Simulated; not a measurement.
# HGeGaCa, a composed functional: a self-consistent calculation at fixed positions

Program: an electronic-structure code (development build), plane waves with its own PAW datasets. The cell is a known structure type with other elements put in, at an estimated volume. It was generated, and needn't be a real material.

## Input

Lengths are in Å, energies in eV and positions fractional. Keys for the starting density, mixing and convergence are left out.

```yaml
crystal:
  lattice:
    - [4.196959, 0.0, 0.0]
    - [-2.098479, 3.634676, 0.0]
    - [0.0, 0.0, 4.886039]
  atoms:
    - { symbol: H, position: [0.6667, 0.3333, 0.925] }
    - { symbol: Ge, position: [0.3333, 0.6667, 0.4337] }
    - { symbol: Ga, position: [0.6667, 0.3333, 0.5568] }
    - { symbol: Ca, position: [0.0, 0.0, 0.0] }
kpoints:
  mp_grid: { grid: [5, 5, 4], shift: [0.0, 0.0, 0.0] }
magnetization:
  spin_polarized: false
scf:
  occupations: { method: gaussian, width: 0.0165 }
  lower_state_search: "off"
hamiltonian:
  pseudopotentials: { kind: paw }
  xc: { exchange: r2scan, correlation: pbe }
basis:
  ecutwfc: 500
```

## Result

- Free energy: -9931.9087 eV per cell, -2482.9772 eV per atom (its zero depends on the PAW datasets)
- Energy extrapolated to zero smearing: -9931.9087 eV per cell
- Valence electrons: 38
- k-points at the start of the run: 33
- Spin: not polarised

Electrons near each atom are the smooth valence density's integral over a sphere (radii in Å: H 0.66, Ge 1.40, Ga 1.40, Ca 1.40). The spheres may overlap, only waves up to 11 Å⁻¹ are summed, and the values aren't ionic charges.

| Atom | Electrons |
|---|---|
| H 1 | 0.68 |
| Ge 2 | 13.14 |
| Ga 3 | 12.23 |
| Ca 4 | 8.34 |

Long-wave Fourier components of the smooth valence density, as its integral over the cell times exp(-iG·r), in electrons:

| h k l | d, Å | Re | Im |
|---|---|---|---|
| 0 0 1 | 4.886 | -13.0 | -0.60 |
| 0 1 0 | 3.635 | -4.44 | 0.02 |
| 1 0 0 | 3.635 | -4.44 | -0.02 |
| 1 -1 0 | 3.635 | -4.45 | 0.02 |
| 0 1 1 | 2.916 | 20.0 | -0.62 |
| 0 1 -1 | 2.916 | 7.29 | -1.07 |
| 1 0 1 | 2.916 | 7.29 | 1.07 |
| 1 0 -1 | 2.916 | 20.0 | 0.62 |
| 1 -1 1 | 2.916 | 20.0 | -0.62 |
| 1 -1 -1 | 2.916 | 7.30 | -1.07 |
| 0 0 2 | 2.443 | 16.7 | 1.46 |
| 1 1 0 | 2.099 | 19.0 | 0.00 |
| 1 -2 0 | 2.099 | 19.0 | 0.00 |
| 2 -1 0 | 2.099 | 19.0 | 0.00 |

This state isn't known to be the ground state.
